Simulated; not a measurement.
# Ge2Zn2Sc4, r2SCAN: a self-consistent calculation at fixed positions

Program: an electronic-structure code (development build), plane waves with its own PAW datasets. The cell is a known structure type with other elements put in, then strained and with its atoms displaced. It was generated, and needn't be a real material.

## Input

Lengths are in Å, energies in eV and positions fractional. Keys for the starting density, mixing and convergence are left out.

```yaml
crystal:
  lattice:
    - [4.528802, 3.547593, 0.157922]
    - [4.460354, -3.462795, 0.241055]
    - [-0.23873, 0.061625, -5.215093]
  atoms:
    - { symbol: Ge, position: [0.788199, 0.221951, 0.739355] }
    - { symbol: Ge, position: [0.214831, 0.772317, 0.258583] }
    - { symbol: Zn, position: [0.514315, 0.492198, 0.009057] }
    - { symbol: Zn, position: [0.508412, 0.493355, 0.507653] }
    - { symbol: Sc, position: [0.307064, 0.040899, 0.740507] }
    - { symbol: Sc, position: [0.67931, 0.960276, 0.253944] }
    - { symbol: Sc, position: [0.03281, 0.316169, 0.255835] }
    - { symbol: Sc, position: [0.970831, 0.685215, 0.766127] }
kpoints:
  mp_grid: { grid: [3, 4, 4], shift: [0.0, 0.5, 0.5] }
magnetization:
  spin_polarized: false
scf:
  occupations: { method: fermi_dirac }
  lower_state_search: "off"
hamiltonian:
  pseudopotentials: { kind: paw }
  xc: r2scan
basis:
  ecutwfc: 500
```

## Result

- Free energy: -23822.7378 eV per cell, -2977.8422 eV per atom (its zero depends on the PAW datasets)
- Energy extrapolated to zero smearing: -23822.6219 eV per cell
- Valence electrons: 96
- k-points at the start of the run: 24
- Spin: not polarised

Electrons near each atom are the smooth valence density's integral over a sphere (radii in Å: Ge 1.40, Zn 1.40, Sc 1.40). The spheres may overlap, only waves up to 11 Å⁻¹ are summed, and the values aren't ionic charges.

| Atom | Electrons |
|---|---|
| Ge 1 | 13.16 |
| Ge 2 | 13.09 |
| Zn 3 | 11.46 |
| Zn 4 | 11.51 |
| Sc 5 | 9.39 |
| Sc 6 | 9.38 |
| Sc 7 | 9.41 |
| Sc 8 | 9.40 |

Long-wave Fourier components of the smooth valence density, as its integral over the cell times exp(-iG·r), in electrons:

| h k l | d, Å | Re | Im |
|---|---|---|---|
| 1 0 0 | 5.577 | -4.94 | 0.96 |
| 0 1 0 | 5.465 | -7.17 | -0.94 |
| 0 0 1 | 5.198 | -1.66 | -0.15 |
| 1 1 0 | 4.480 | 23.9 | -0.58 |
| 0 1 -1 | 3.915 | -12.8 | 0.59 |
| 1 0 -1 | 3.873 | 10.9 | -0.21 |
| 1 0 1 | 3.735 | -9.92 | 1.54 |
| 0 1 1 | 3.634 | 10.5 | 1.59 |
| 1 1 -1 | 3.556 | -2.28 | 0.19 |
| 1 -1 0 | 3.504 | -6.33 | -1.69 |
| 1 1 1 | 3.252 | -0.04 | 1.25 |
| 1 -1 1 | 2.940 | 17.6 | -0.41 |
| 1 -1 -1 | 2.872 | -15.2 | -1.67 |
| 2 0 0 | 2.788 | 2.12 | -2.95 |

This state isn't known to be the ground state.
